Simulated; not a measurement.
# O12Co4Au4, PBE +U: a self-consistent calculation at fixed positions

Program: an electronic-structure code (development build), plane waves with its own PAW datasets. The cell is a known structure type with other elements put in, at an estimated volume. It was generated, and needn't be a real material.

## Input

Lengths are in Å, energies in eV and positions fractional. Keys for the starting density, mixing and convergence are left out.

```yaml
crystal:
  lattice:
    - [0.0, 5.27825418, 0.0]
    - [-1.52370264, 2.63912709, 11.08390417]
    - [1.52370264, 2.63912709, 11.08390417]
  atoms:
    - { symbol: O, position: [0.2903, 0.0431, 0.043], spin: 0.0 }
    - { symbol: O, position: [0.7903, 0.5431, 0.543], spin: 0.0 }
    - { symbol: O, position: [0.3736, 0.2931, 0.293], spin: 0.0 }
    - { symbol: O, position: [0.8736, 0.7931, 0.793], spin: 0.0 }
    - { symbol: O, position: [0.1264, 0.207, 0.2069], spin: 0.0 }
    - { symbol: O, position: [0.6264, 0.707, 0.7069], spin: 0.0 }
    - { symbol: O, position: [0.20975, 0.45695, 0.45695], spin: 0.0 }
    - { symbol: O, position: [0.70975, 0.95695, 0.95695], spin: 0.0 }
    - { symbol: O, position: [0.375, 0.625, 0.625], spin: 0.0 }
    - { symbol: O, position: [0.875, 0.125, 0.125], spin: 0.0 }
    - { symbol: O, position: [0.125, 0.875, 0.875], spin: 0.0 }
    - { symbol: O, position: [0.625, 0.375, 0.375], spin: 0.0 }
    - { symbol: Co, position: [0.20835, 0.12505, 0.12495], spin: 3.0 }
    - { symbol: Co, position: [0.70835, 0.62505, 0.62495], spin: 3.0 }
    - { symbol: Co, position: [0.29165, 0.37505, 0.37495], spin: 3.0 }
    - { symbol: Co, position: [0.79165, 0.87505, 0.87495], spin: 3.0 }
    - { symbol: Au, position: [0.0, 0.0, 0.0], spin: 0.0 }
    - { symbol: Au, position: [0.5, 0.5, 0.5], spin: 0.0 }
    - { symbol: Au, position: [0.25, 0.75, 0.75], spin: 0.0 }
    - { symbol: Au, position: [0.75, 0.25, 0.25], spin: 0.0 }
kpoints:
  mp_grid: { grid: [4, 6, 6], shift: [0.5, 0.0, 0.0] }
magnetization:
  spin_polarized: true
scf:
  occupations: { method: fermi_dirac, width: 0.0855 }
hamiltonian:
  pseudopotentials: { kind: paw }
  xc: pbe
  hubbard:
    projectors: all-electron-ortho-atomic
    sites: [{ species: Co, l: d, u_eff: 6.26 }]
basis:
  ecutwfc: 420
```

## Result

- Free energy: -79862.7574 eV per cell, -3993.1379 eV per atom (its zero depends on the PAW datasets)
- Energy extrapolated to zero smearing: -79862.6379 eV per cell
- Valence electrons: 216
- k-points at the start of the run: 72 (the crystal's symmetry wasn't imposed)
- Spin: collinear

Electrons near each atom are the smooth valence density's integral over a sphere (radii in Å: O 0.95, Co 1.39, Au 1.40). The spheres may overlap, only waves up to 11 Å⁻¹ are summed, and the values aren't ionic charges. The spin moments are the program's own, from other spheres that don't overlap.

| Atom | Electrons | Spin moment, μB |
|---|---|---|
| O 1 | 5.85 | 0.07 |
| O 2 | 5.85 | -0.07 |
| O 3 | 5.85 | -0.05 |
| O 4 | 5.85 | 0.05 |
| O 5 | 5.85 | 0.05 |
| O 6 | 5.85 | -0.05 |
| O 7 | 5.85 | -0.07 |
| O 8 | 5.85 | 0.07 |
| O 9 | 5.98 | -0.03 |
| O 10 | 5.98 | 0.03 |
| O 11 | 5.98 | 0.03 |
| O 12 | 5.98 | -0.03 |
| Co 13 | 18.89 | -1.94 |
| Co 14 | 18.90 | 1.94 |
| Co 15 | 18.90 | 1.94 |
| Co 16 | 18.89 | -1.94 |
| Au 17 | 18.75 | -0.07 |
| Au 18 | 18.75 | 0.07 |
| Au 19 | 18.75 | 0.00 |
| Au 20 | 18.75 | 0.00 |

Long-wave Fourier components of the smooth valence density, as its integral over the cell times exp(-iG·r), in electrons:

| h k l | d, Å | Re | Im |
|---|---|---|---|
| 0 2 2 | 5.542 | 1.83 | 0.00 |
| 0 4 4 | 2.771 | 88.9 | 0.00 |
| 1 1 0 | 2.639 | 18.5 | 0.01 |
| 1 0 1 | 2.639 | 18.5 | -0.01 |
| 2 1 1 | 2.639 | 18.5 | 0.00 |
| 1 2 1 | 2.567 | -54.0 | 0.02 |
| 1 -1 0 | 2.567 | 54.0 | 0.02 |
| 1 0 -1 | 2.567 | 54.0 | -0.02 |
| 1 1 2 | 2.567 | -54.0 | -0.01 |
| 2 0 0 | 2.567 | -54.0 | 0.00 |
| 2 2 2 | 2.567 | 54.0 | 0.00 |
| 1 3 2 | 2.383 | 36.4 | 0.00 |
| 1 -2 -1 | 2.383 | 36.4 | 0.00 |
| 1 -1 -2 | 2.383 | 36.4 | 0.00 |

This state isn't known to be the ground state.
